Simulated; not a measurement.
# Mg2Lu2As2, r2SCAN: a self-consistent calculation at fixed positions

Program: an electronic-structure code (development build), plane waves with its own PAW datasets. The cell is a known structure type with other elements put in, then strained and with its atoms displaced. It was generated, and needn't be a real material.

## Input

Lengths are in Å, energies in eV and positions fractional. Keys for the starting density, mixing and convergence are left out.

```yaml
crystal:
  lattice:
    - [4.505828, 0.001565, -0.000659]
    - [0.001565, 4.524311, -0.009123]
    - [-0.001081, -0.01498, 7.415536]
  atoms:
    - { symbol: Mg, position: [0.975432, 0.037118, 0.997285] }
    - { symbol: Mg, position: [0.591944, 0.481668, 0.012097] }
    - { symbol: Lu, position: [0.43055, 0.0401, 0.598932] }
    - { symbol: Lu, position: [0.954476, 0.540534, 0.389261] }
    - { symbol: As, position: [0.526972, 0.98223, 0.235354] }
    - { symbol: As, position: [0.961616, 0.475243, 0.77949] }
kpoints:
  mp_grid: { grid: [4, 4, 3], shift: [0.5, 0.0, 0.5] }
magnetization:
  spin_polarized: false
scf:
  occupations: { method: fermi_dirac }
  lower_state_search: "off"
hamiltonian:
  pseudopotentials: { kind: paw }
  xc: r2scan
basis:
  ecutwfc: 500
```

## Result

- Free energy: -43071.5061 eV per cell, -7178.5843 eV per atom (its zero depends on the PAW datasets)
- Energy extrapolated to zero smearing: -43071.4392 eV per cell
- Valence electrons: 100
- k-points at the start of the run: 24
- Spin: not polarised

Electrons near each atom are the smooth valence density's integral over a sphere (radii in Å: Mg 1.40, Lu 1.40, As 1.40). The spheres may overlap, only waves up to 11 Å⁻¹ are summed, and the values aren't ionic charges.

| Atom | Electrons |
|---|---|
| Mg 1 | 8.95 |
| Mg 2 | 9.04 |
| Lu 3 | 22.72 |
| Lu 4 | 22.71 |
| As 5 | 14.11 |
| As 6 | 14.13 |

Long-wave Fourier components of the smooth valence density, as its integral over the cell times exp(-iG·r), in electrons:

| h k l | d, Å | Re | Im |
|---|---|---|---|
| 0 0 1 | 7.415 | -14.3 | -2.08 |
| 0 1 0 | 4.524 | -0.13 | -3.38 |
| 1 0 0 | 4.506 | 2.18 | 8.02 |
| 0 1 -1 | 3.869 | -11.1 | -3.56 |
| 0 1 1 | 3.855 | 6.93 | -2.00 |
| 1 0 -1 | 3.851 | -5.55 | 7.61 |
| 1 0 1 | 3.850 | 10.1 | 9.78 |
| 0 0 2 | 3.708 | 3.27 | 1.87 |
| 1 1 0 | 3.194 | -41.5 | -11.1 |
| 1 -1 0 | 3.192 | -37.1 | -20.3 |
| 1 1 -1 | 2.937 | 31.4 | -3.16 |
| 1 -1 1 | 2.934 | 34.5 | 14.8 |
| 1 1 1 | 2.930 | 42.5 | 0.24 |
| 1 -1 -1 | 2.929 | 26.8 | 12.4 |

This state isn't known to be the ground state.
